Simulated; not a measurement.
# Pd4Sn2Ca4, r2SCAN: a self-consistent calculation at fixed positions

Program: an electronic-structure code (development build), plane waves with its own PAW datasets. The cell is a known structure type with other elements put in, at an estimated volume. It was generated, and needn't be a real material.

## Input

Lengths are in Å, energies in eV and positions fractional. Keys for the starting density, mixing and convergence are left out.

```yaml
crystal:
  lattice:
    - [-5.205928, 0.0, 2.891589]
    - [0.0, 0.0, 5.783178]
    - [0.0, 7.965685, 2.891589]
  atoms:
    - { symbol: Pd, position: [0.82116, 0.56043, 0.25272] }
    - { symbol: Pd, position: [0.17884, 0.63431, 0.74728] }
    - { symbol: Pd, position: [0.67884, 0.63159, 0.75272] }
    - { symbol: Pd, position: [0.32116, 0.06315, 0.24728] }
    - { symbol: Sn, position: [0.0, 0.3574, 0.0] }
    - { symbol: Sn, position: [0.5, 0.6074, 0.5] }
    - { symbol: Ca, position: [0.83136, 0.97979, 0.40606] }
    - { symbol: Ca, position: [0.16864, 0.21721, 0.59394] }
    - { symbol: Ca, position: [0.66864, 0.06115, 0.90606] }
    - { symbol: Ca, position: [0.33136, 0.63585, 0.09394] }
kpoints:
  mp_grid: { grid: [4, 4, 3], shift: [0.5, 0.0, 0.0] }
magnetization:
  spin_polarized: false
scf:
  occupations: { method: fermi_dirac }
  lower_state_search: "off"
hamiltonian:
  pseudopotentials: { kind: paw }
  xc: r2scan
basis:
  ecutwfc: 500
```

## Result

- Free energy: -47314.9965 eV per cell, -4731.4997 eV per atom (its zero depends on the PAW datasets)
- Energy extrapolated to zero smearing: -47314.9519 eV per cell
- Valence electrons: 140
- k-points at the start of the run: 16
- Spin: not polarised

Electrons near each atom are the smooth valence density's integral over a sphere (radii in Å: Pd 1.40, Sn 1.40, Ca 1.40). The spheres may overlap, only waves up to 11 Å⁻¹ are summed, and the values aren't ionic charges.

| Atom | Electrons |
|---|---|
| Pd 1 | 17.38 |
| Pd 2 | 17.38 |
| Pd 3 | 17.38 |
| Pd 4 | 17.38 |
| Sn 5 | 12.48 |
| Sn 6 | 12.48 |
| Ca 7 | 8.36 |
| Ca 8 | 8.37 |
| Ca 9 | 8.36 |
| Ca 10 | 8.37 |

Long-wave Fourier components of the smooth valence density, as its integral over the cell times exp(-iG·r), in electrons:

| h k l | d, Å | Re | Im |
|---|---|---|---|
| 0 1 0 | 4.819 | -25.0 | 17.0 |
| 0 1 1 | 4.819 | -17.0 | -25.0 |
| 1 1 0 | 4.819 | -17.0 | -25.0 |
| 1 1 1 | 4.819 | -25.0 | 17.0 |
| 1 0 1 | 4.358 | 9.02 | 0.00 |
| 1 0 -1 | 4.358 | 9.02 | 0.00 |
| 0 0 2 | 3.983 | -25.4 | 0.00 |
| 0 1 2 | 3.662 | 8.09 | -9.05 |
| 0 1 -1 | 3.662 | 9.04 | 8.09 |
| 1 1 2 | 3.662 | 9.05 | 8.09 |
| 1 1 -1 | 3.662 | 8.09 | -9.04 |
| 1 0 2 | 3.163 | -20.2 | 0.00 |
| 1 0 -2 | 3.163 | 20.2 | 0.00 |
| 1 -1 0 | 2.925 | 2.24 | 2.76 |

This state isn't known to be the ground state.
